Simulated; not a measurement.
# Na2Ge2Al2, PBE: a self-consistent calculation at fixed positions

Program: an electronic-structure code (development build), plane waves with its own PAW datasets. The cell is strained, with displaced atoms. It was generated, and needn't be a real material.

## Input

Lengths are in Å, energies in eV and positions fractional. Keys for the starting density, mixing and convergence are left out.

```yaml
crystal:
  lattice:
    - [4.169956, 0.003582, 0.008115]
    - [0.003582, 4.174393, 0.000367]
    - [0.014473, 0.000655, 7.512783]
  atoms:
    - { symbol: Na, position: [0.228566, 0.270782, 0.605614] }
    - { symbol: Na, position: [0.761648, 0.734518, 0.393139] }
    - { symbol: Ge, position: [0.202289, 0.27649, 0.228782] }
    - { symbol: Ge, position: [0.719735, 0.732501, 0.771333] }
    - { symbol: Al, position: [0.768302, 0.293777, 0.016618] }
    - { symbol: Al, position: [0.230553, 0.722504, 0.005824] }
kpoints:
  mp_grid: { grid: [4, 4, 3], shift: [0.5, 0.5, 0.5] }
magnetization:
  spin_polarized: false
scf:
  occupations: { method: fermi_dirac }
  lower_state_search: "off"
hamiltonian:
  pseudopotentials: { kind: paw }
  xc: pbe
basis:
  ecutwfc: 420
```

## Result

- Free energy: -12638.3891 eV per cell, -2106.3982 eV per atom (its zero depends on the PAW datasets)
- Energy extrapolated to zero smearing: -12638.3787 eV per cell
- Valence electrons: 52
- k-points at the start of the run: 24
- Spin: not polarised

Electrons near each atom are the smooth valence density's integral over a sphere (radii in Å: Na 1.40, Ge 1.40, Al 1.40). The spheres may overlap, only waves up to 11 Å⁻¹ are summed, and the values aren't ionic charges.

| Atom | Electrons |
|---|---|
| Na 1 | 8.28 |
| Na 2 | 8.29 |
| Ge 3 | 13.06 |
| Ge 4 | 12.91 |
| Al 5 | 2.07 |
| Al 6 | 2.04 |

Long-wave Fourier components of the smooth valence density, as the integral over the cell of the density times exp(-iG·r), in electrons:

| h k l | d, Å | Re | Im |
|---|---|---|---|
| 0 0 1 | 7.513 | -5.03 | -0.36 |
| 0 1 0 | 4.174 | -5.44 | 0.12 |
| 1 0 0 | 4.170 | 3.09 | 0.34 |
| 0 0 2 | 3.756 | -15.8 | -0.20 |
| 1 0 1 | 3.652 | -12.6 | -4.90 |
| 0 1 1 | 3.649 | -12.0 | 0.57 |
| 0 1 -1 | 3.649 | 12.9 | -0.43 |
| 1 0 -1 | 3.640 | 11.1 | 4.98 |
| 1 1 0 | 2.953 | -31.1 | -4.35 |
| 1 -1 0 | 2.948 | 30.1 | 5.67 |
| 1 0 2 | 2.796 | -17.7 | -1.92 |
| 0 1 2 | 2.792 | -15.4 | 0.25 |
| 0 1 -2 | 2.792 | 19.3 | -0.48 |
| 1 0 -2 | 2.786 | 16.6 | 1.30 |

This state isn't known to be the ground state.
